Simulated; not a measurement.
# F8ScN, a composed functional: a self-consistent calculation at fixed positions

Program: an electronic-structure code (development build), plane waves with its own PAW datasets. The cell is a stack of two films. It was generated, and needn't be a real material.

## Input

Lengths are in Å, energies in eV and positions fractional. Keys for the starting density, mixing and convergence are left out.

```yaml
crystal:
  lattice:
    - [2.947626, 0.030463, 0.026811]
    - [1.500195, 2.65372, 0.022573]
    - [0.107358, 0.042386, 12.356794]
  atoms:
    - { symbol: F, position: [0.525147, 0.272036, 0.067635] }
    - { symbol: F, position: [0.940786, 0.553897, 0.225641] }
    - { symbol: F, position: [0.337735, 0.855203, 0.421615] }
    - { symbol: F, position: [0.637921, 0.123292, 0.573874] }
    - { symbol: F, position: [0.958904, 0.476848, 0.111287] }
    - { symbol: F, position: [0.292623, 0.86987, 0.264954] }
    - { symbol: F, position: [0.580065, 0.182488, 0.457281] }
    - { symbol: F, position: [0.965589, 0.503009, 0.615912] }
    - { symbol: Sc, position: [0.11042, 0.302558, 0.897508] }
    - { symbol: "N", position: [0.320654, 0.640399, 0.767753] }
kpoints:
  mp_grid: { grid: [7, 7, 2], shift: [0.5, 0.0, 0.0] }
magnetization:
  spin_polarized: false
scf:
  occupations: { method: fermi_dirac }
  lower_state_search: "off"
hamiltonian:
  pseudopotentials: { kind: paw }
  xc: { exchange: { rpw86: 0.86, pbe: 0.14 }, correlation: pbe }
basis:
  ecutwfc: 420
```

## Result

- Free energy: -9017.8403 eV per cell, -901.7840 eV per atom (its zero depends on the PAW datasets)
- Energy extrapolated to zero smearing: -9017.7026 eV per cell
- Valence electrons: 72
- k-points at the start of the run: 50
- Spin: not polarised

Electrons near each atom are the smooth valence density's integral over a sphere (radii in Å: F 0.96, Sc 1.40, N 1.02). The spheres may overlap, only waves up to 11 Å⁻¹ are summed, and the values aren't ionic charges.

| Atom | Electrons |
|---|---|
| F 1 | 6.73 |
| F 2 | 6.66 |
| F 3 | 6.60 |
| F 4 | 6.63 |
| F 5 | 6.81 |
| F 6 | 6.58 |
| F 7 | 6.67 |
| F 8 | 6.54 |
| Sc 9 | 9.73 |
| N 10 | 4.38 |

Long-wave Fourier components of the smooth valence density, as its integral over the cell times exp(-iG·r), in electrons:

| h k l | d, Å | Re | Im |
|---|---|---|---|
| 0 0 1 | 12.355 | -3.14 | -7.15 |
| 0 0 2 | 6.178 | 4.62 | -5.12 |
| 0 0 3 | 4.118 | -8.56 | 4.17 |
| 0 0 4 | 3.089 | -5.25 | -1.03 |
| 0 1 0 | 2.638 | -6.80 | -7.26 |
| 1 1 0 | 2.595 | -9.43 | 0.21 |
| 0 1 1 | 2.583 | -5.02 | -7.52 |
| 0 1 -1 | 2.576 | -16.5 | -3.13 |
| 1 0 0 | 2.551 | 0.93 | -4.29 |
| 1 1 1 | 2.550 | -9.94 | -2.65 |
| 1 1 -1 | 2.530 | -0.07 | -3.21 |
| 1 0 1 | 2.504 | 7.45 | -1.93 |
| 1 0 -1 | 2.492 | 9.15 | -4.55 |
| 0 0 5 | 2.471 | 0.24 | -14.8 |

This state isn't known to be the ground state.
